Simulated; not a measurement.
# Sr2MoFeO6, r2SCAN: a self-consistent calculation at fixed positions

Program: an electronic-structure code (development build), plane waves with its own PAW datasets. The cell is a slab in vacuum. It was generated, and needn't be a real material.

## Input

Lengths are in Å, energies in eV and positions fractional. Keys for the starting density, mixing and convergence are left out.

```yaml
crystal:
  lattice:
    - [5.45386, 0.0, 0.0]
    - [-0.16695, -5.427435, 0.0]
    - [0.0, 0.0, 16.731804]
  atoms:
    - { symbol: Sr, position: [0.122116, 0.366152, 0.170037] }
    - { symbol: Sr, position: [0.595616, 0.886124, 0.164882] }
    - { symbol: Mo, position: [0.62038, 0.378581, 0.055095], spin: 2.0 }
    - { symbol: Fe, position: [0.116817, 0.88211, 0.050714], spin: 4.0 }
    - { symbol: O, position: [0.598837, 0.380887, 0.172352] }
    - { symbol: O, position: [0.099027, 0.870622, 0.160369] }
    - { symbol: O, position: [0.35606, 0.619581, 0.052162] }
    - { symbol: O, position: [0.364177, 0.126317, 0.057689] }
    - { symbol: O, position: [0.85894, 0.14066, 0.047961] }
    - { symbol: O, position: [0.858631, 0.620505, 0.056391] }
kpoints:
  mp_grid: { grid: [4, 4, 1], shift: [0.0, 0.5, 0.0] }
magnetization:
  spin_polarized: true
scf:
  occupations: { method: fermi_dirac }
hamiltonian:
  pseudopotentials: { kind: paw }
  xc: r2scan
basis:
  ecutwfc: 500
```

## Result

- Free energy: -19980.3079 eV per cell, -1998.0308 eV per atom (its zero depends on the PAW datasets)
- Energy extrapolated to zero smearing: -19980.2417 eV per cell
- Valence electrons: 86
- k-points at the start of the run: 8
- Spin: collinear
- Total spin moment of the cell: about 4.0 μB

Electrons near each atom are the smooth valence density's integral over a sphere (radii in Å: Sr 1.40, Mo 1.40, Fe 1.40, O 0.95). The spheres may overlap, only waves up to 11 Å⁻¹ are summed, and the values aren't ionic charges. The spin moments are the program's own, from other spheres that don't overlap.

| Atom | Electrons | Spin moment, μB |
|---|---|---|
| Sr 1 | 8.01 | 0.00 |
| Sr 2 | 8.03 | 0.00 |
| Mo 3 | 13.61 | -0.29 |
| Fe 4 | 16.23 | 3.54 |
| O 5 | 5.68 | 0.00 |
| O 6 | 5.68 | 0.17 |
| O 7 | 5.72 | 0.10 |
| O 8 | 5.80 | 0.12 |
| O 9 | 5.75 | 0.06 |
| O 10 | 5.80 | 0.07 |

Long-wave Fourier components of the smooth valence density, as the integral over the cell of the density times exp(-iG·r), in electrons:

| h k l | d, Å | Re | Im |
|---|---|---|---|
| 0 0 1 | 16.732 | 66.0 | -44.5 |
| 0 0 2 | 8.366 | 25.6 | -57.1 |
| 0 0 3 | 5.577 | -0.78 | -40.3 |
| 1 0 0 | 5.451 | 1.47 | -2.73 |
| 0 1 0 | 5.427 | 2.05 | 0.79 |
| 1 0 1 | 5.183 | 0.75 | -1.95 |
| 1 0 -1 | 5.183 | 3.28 | -2.63 |
| 0 1 1 | 5.163 | 1.99 | 1.01 |
| 0 1 -1 | 5.163 | 2.56 | 1.75 |
| 1 0 2 | 4.567 | 1.01 | -1.75 |
| 1 0 -2 | 4.567 | 4.79 | -0.91 |
| 0 1 2 | 4.553 | 3.05 | 0.74 |
| 0 1 -2 | 4.553 | 1.61 | 3.48 |
| 0 0 4 | 4.183 | -1.29 | -22.2 |

This state isn't known to be the ground state.
